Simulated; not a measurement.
# AuCrS2, revPBE0: a self-consistent calculation at fixed positions

Program: an electronic-structure code (development build), plane waves with its own PAW datasets. The cell matches entry 1510099 of the Crystallography Open Database, at 0.986 times its volume per atom.

## Input

Lengths are in Å, energies in eV and positions fractional. Keys for the starting density, mixing and convergence are left out.

```yaml
crystal:
  lattice:
    - [1.733224, 3.002033, 0.0]
    - [-1.733224, 3.002033, 0.0]
    - [-1.733224, 1.000674, 7.121764]
  atoms:
    - { symbol: Au, position: [0.8327, 0.3346, 0.4982] }
    - { symbol: Cr, position: [0.3333, 0.3334, 0.9999] }
    - { symbol: S, position: [0.9403, 0.1194, 0.821] }
    - { symbol: S, position: [0.7253, 0.5494, 0.176] }
kpoints:
  mp_grid: { grid: [4, 4, 2], shift: [0, 0, 0] }
magnetization:
  spin_polarized: false
scf:
  occupations: { method: gaussian, width: 0.0227 }
hamiltonian:
  pseudopotentials: { kind: paw }
  xc: revpbe0
basis:
  ecutwfc: 420
```

## Result

The hybrid ran on the mesh above. Its free energy and density were then corrected to a 6×6×3 mesh, by adding the change that a revPBE run showed between the two meshes.

- Free energy: -18345.3768 eV per cell, -4586.3442 eV per atom (its zero depends on the PAW datasets)
- Valence electrons: 45
- k-points at the start of the run: 14
- Spin: not polarised

Electrons near each atom are the smooth valence density's integral over a sphere (radii in Å: Au 1.40, Cr 1.40, S 1.32). The spheres may overlap, only waves up to 11 Å⁻¹ are summed, and the values aren't ionic charges.

| Atom | Electrons |
|---|---|
| Au 1 | 17.93 |
| Cr 2 | 13.57 |
| S 3 | 5.58 |
| S 4 | 5.60 |

Long-wave Fourier components of the smooth valence density, as its integral over the cell times exp(-iG·r), in electrons:

| h k l | d, Å | Re | Im |
|---|---|---|---|
| 0 0 1 | 7.122 | 0.06 | -0.14 |
| 0 0 2 | 3.561 | 19.6 | 0.24 |
| 1 0 0 | 2.973 | 3.09 | 5.48 |
| 1 1 0 | 2.973 | 3.09 | -5.48 |
| 0 1 1 | 2.973 | 3.08 | 5.43 |
| 1 0 -1 | 2.890 | -10.8 | -18.6 |
| 1 1 1 | 2.890 | -10.8 | 18.6 |
| 0 1 0 | 2.890 | -10.8 | -18.6 |
| 1 0 1 | 2.617 | -7.42 | -13.1 |
| 1 1 -1 | 2.617 | -7.42 | 13.1 |
| 0 1 2 | 2.617 | -7.47 | -13.2 |
| 0 1 -1 | 2.456 | -0.72 | -1.50 |
| 1 0 -2 | 2.456 | -0.77 | -1.57 |
| 1 1 2 | 2.456 | -0.77 | 1.57 |

This state isn't known to be the ground state.
